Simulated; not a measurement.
# Hg2Cl8RhRb2, PBE +U: a self-consistent calculation at fixed positions

Program: an electronic-structure code (development build), plane waves with its own PAW datasets. The cell is a known structure type with other elements put in, at an estimated volume. It was generated, and needn't be a real material.

## Input

Lengths are in Å, energies in eV and positions fractional. Keys for the starting density, mixing and convergence are left out.

```yaml
crystal:
  lattice:
    - [5.743212, 3.420774, 0.0]
    - [5.743212, -3.420774, 0.0]
    - [3.368232, 0.0, -9.274281]
  atoms:
    - { symbol: Hg, position: [0.1336, 0.1336, 0.6018] }
    - { symbol: Hg, position: [0.8664, 0.8664, 0.3982] }
    - { symbol: Cl, position: [0.9191, 0.9191, 0.691] }
    - { symbol: Cl, position: [0.0809, 0.0809, 0.309] }
    - { symbol: Cl, position: [0.8981, 0.3693, 0.865] }
    - { symbol: Cl, position: [0.6307, 0.1019, 0.135] }
    - { symbol: Cl, position: [0.1019, 0.6307, 0.135] }
    - { symbol: Cl, position: [0.3693, 0.8981, 0.865] }
    - { symbol: Rh, position: [0.0, 0.0, 0.0] }
    - { symbol: Rb, position: [0.3732, 0.3732, 0.8335] }
    - { symbol: Rb, position: [0.6268, 0.6268, 0.1665] }
    - { symbol: Cl, position: [0.3472, 0.3472, 0.499] }
    - { symbol: Cl, position: [0.6528, 0.6528, 0.501] }
kpoints:
  mp_grid: { grid: [3, 3, 2], shift: [0.0, 0.0, 0.0] }
magnetization:
  spin_polarized: false
scf:
  occupations: { method: fermi_dirac }
  lower_state_search: "off"
hamiltonian:
  pseudopotentials: { kind: paw }
  xc: pbe
  hubbard:
    projectors: all-electron-ortho-atomic
    sites: [{ species: Rh, l: d, u: 1.52, j: 0.54 }]
basis:
  ecutwfc: 420
```

## Result

- Free energy: -49212.2441 eV per cell, -3785.5572 eV per atom (its zero depends on the PAW datasets)
- Energy extrapolated to zero smearing: -49212.1084 eV per cell
- Valence electrons: 131
- k-points at the start of the run: 8
- Spin: not polarised

Electrons near each atom are the smooth valence density's integral over a sphere (radii in Å: Hg 1.40, Cl 1.28, Rh 1.40, Rb 1.40). The spheres may overlap, only waves up to 11 Å⁻¹ are summed, and the values aren't ionic charges.

| Atom | Electrons |
|---|---|
| Hg 1 | 18.57 |
| Hg 2 | 18.57 |
| Cl 3 | 6.21 |
| Cl 4 | 6.21 |
| Cl 5 | 6.26 |
| Cl 6 | 6.26 |
| Cl 7 | 6.26 |
| Cl 8 | 6.26 |
| Rh 9 | 16.27 |
| Rb 10 | 7.46 |
| Rb 11 | 7.46 |
| Cl 12 | 6.22 |
| Cl 13 | 6.22 |

Eigenvalues of the Hubbard occupation matrices (for one spin):

- Rh 9 4d: 0.47 0.76 0.91 0.93 0.96

Long-wave Fourier components of the smooth valence density, as its integral over the cell times exp(-iG·r), in electrons:

| h k l | d, Å | Re | Im |
|---|---|---|---|
| 0 0 1 | 9.274 | -6.47 | 0.00 |
| 0 1 0 | 5.779 | 32.9 | 0.00 |
| 1 0 0 | 5.779 | 32.9 | 0.00 |
| 1 1 1 | 5.564 | 34.1 | 0.00 |
| 1 1 0 | 5.398 | 10.1 | 0.00 |
| 0 1 1 | 5.364 | 14.7 | 0.00 |
| 1 0 1 | 5.364 | 14.7 | 0.00 |
| 0 0 2 | 4.637 | 16.9 | 0.00 |
| 0 1 -1 | 4.546 | -22.2 | 0.00 |
| 1 0 -1 | 4.546 | -22.2 | 0.00 |
| 1 1 2 | 4.322 | -8.75 | 0.00 |
| 1 1 -1 | 4.097 | 0.51 | 0.00 |
| 0 1 2 | 3.990 | 0.83 | 0.00 |
| 1 0 2 | 3.990 | 0.83 | 0.00 |

This state isn't known to be the ground state.
